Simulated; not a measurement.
# Ho2Br2O4H4, PBE: a self-consistent calculation at fixed positions

Program: an electronic-structure code (development build), plane waves with its own PAW datasets. The cell is a crystal's, with a point defect. It was generated, and needn't be a real material.

## Input

Lengths are in Å, energies in eV and positions fractional. Keys for the starting density, mixing and convergence are left out.

```yaml
crystal:
  lattice:
    - [6.651008, 0.277582, 0.079511]
    - [0.167351, 3.560069, -0.089951]
    - [-2.414461, -0.255634, 6.187726]
  atoms:
    - { symbol: Ho, position: [0.297015, 0.250631, 0.119028] }
    - { symbol: Ho, position: [0.712663, 0.757713, 0.875403] }
    - { symbol: Br, position: [0.234872, 0.767953, 0.437155] }
    - { symbol: Br, position: [0.768785, 0.237745, 0.579442] }
    - { symbol: O, position: [0.097628, 0.75528, 0.912943] }
    - { symbol: O, position: [0.905491, 0.231849, 0.083975] }
    - { symbol: H, position: [0.122545, 0.750711, 0.76772] }
    - { symbol: O, position: [0.875486, 0.257956, 0.227191] }
    - { symbol: O, position: [0.559982, 0.725748, 0.156045] }
    - { symbol: H, position: [0.435753, 0.238135, 0.837268] }
    - { symbol: H, position: [0.688168, 0.745091, 0.300602] }
    - { symbol: H, position: [0.324314, 0.255511, 0.713518] }
kpoints:
  mp_grid: { grid: [3, 5, 3], shift: [0.5, 0.0, 0.5] }
magnetization:
  spin_polarized: false
scf:
  occupations: { method: fermi_dirac }
  lower_state_search: "off"
hamiltonian:
  pseudopotentials: { kind: paw }
  xc: pbe
total_charge: -1
basis:
  ecutwfc: 420
```

## Result

- Free energy: -30524.2361 eV per cell, -2543.6863 eV per atom (its zero depends on the PAW datasets)
- Energy extrapolated to zero smearing: -30523.5640 eV per cell
- Valence electrons: 85
- k-points at the start of the run: 23
- Spin: not polarised

Electrons near each atom are the smooth valence density's integral over a sphere (radii in Å: Ho 1.40, Br 1.40, O 0.95, H 0.66). The spheres may overlap, only waves up to 11 Å⁻¹ are summed, and the values aren't ionic charges.

| Atom | Electrons |
|---|---|
| Ho 1 | 19.12 |
| Ho 2 | 19.22 |
| Br 3 | 6.24 |
| Br 4 | 6.28 |
| O 5 | 5.83 |
| O 6 | 6.90 |
| H 7 | 0.91 |
| O 8 | 6.84 |
| O 9 | 5.81 |
| H 10 | 0.74 |
| H 11 | 0.89 |
| H 12 | 0.66 |

Long-wave Fourier components of the smooth valence density, as its integral over the cell times exp(-iG·r), in electrons:

| h k l | d, Å | Re | Im |
|---|---|---|---|
| 1 0 0 | 6.215 | -1.46 | 5.28 |
| 0 0 1 | 6.210 | 30.0 | -7.43 |
| 1 0 -1 | 5.444 | 15.1 | 0.12 |
| 1 0 1 | 3.782 | -16.6 | 2.22 |
| 0 1 0 | 3.547 | 1.10 | 0.04 |
| 2 0 -1 | 3.273 | -21.8 | 3.71 |
| 1 0 -2 | 3.271 | 18.5 | -8.56 |
| 1 1 0 | 3.170 | -14.3 | -5.15 |
| 0 1 -1 | 3.150 | 20.9 | 0.09 |
| 1 1 -1 | 3.120 | -12.9 | 1.35 |
| 2 0 0 | 3.107 | -23.8 | 2.70 |
| 0 0 2 | 3.105 | 1.46 | -4.68 |
| 0 1 1 | 3.014 | -20.2 | 2.40 |
| 1 -1 0 | 2.998 | 15.9 | 5.74 |

This state isn't known to be the ground state.
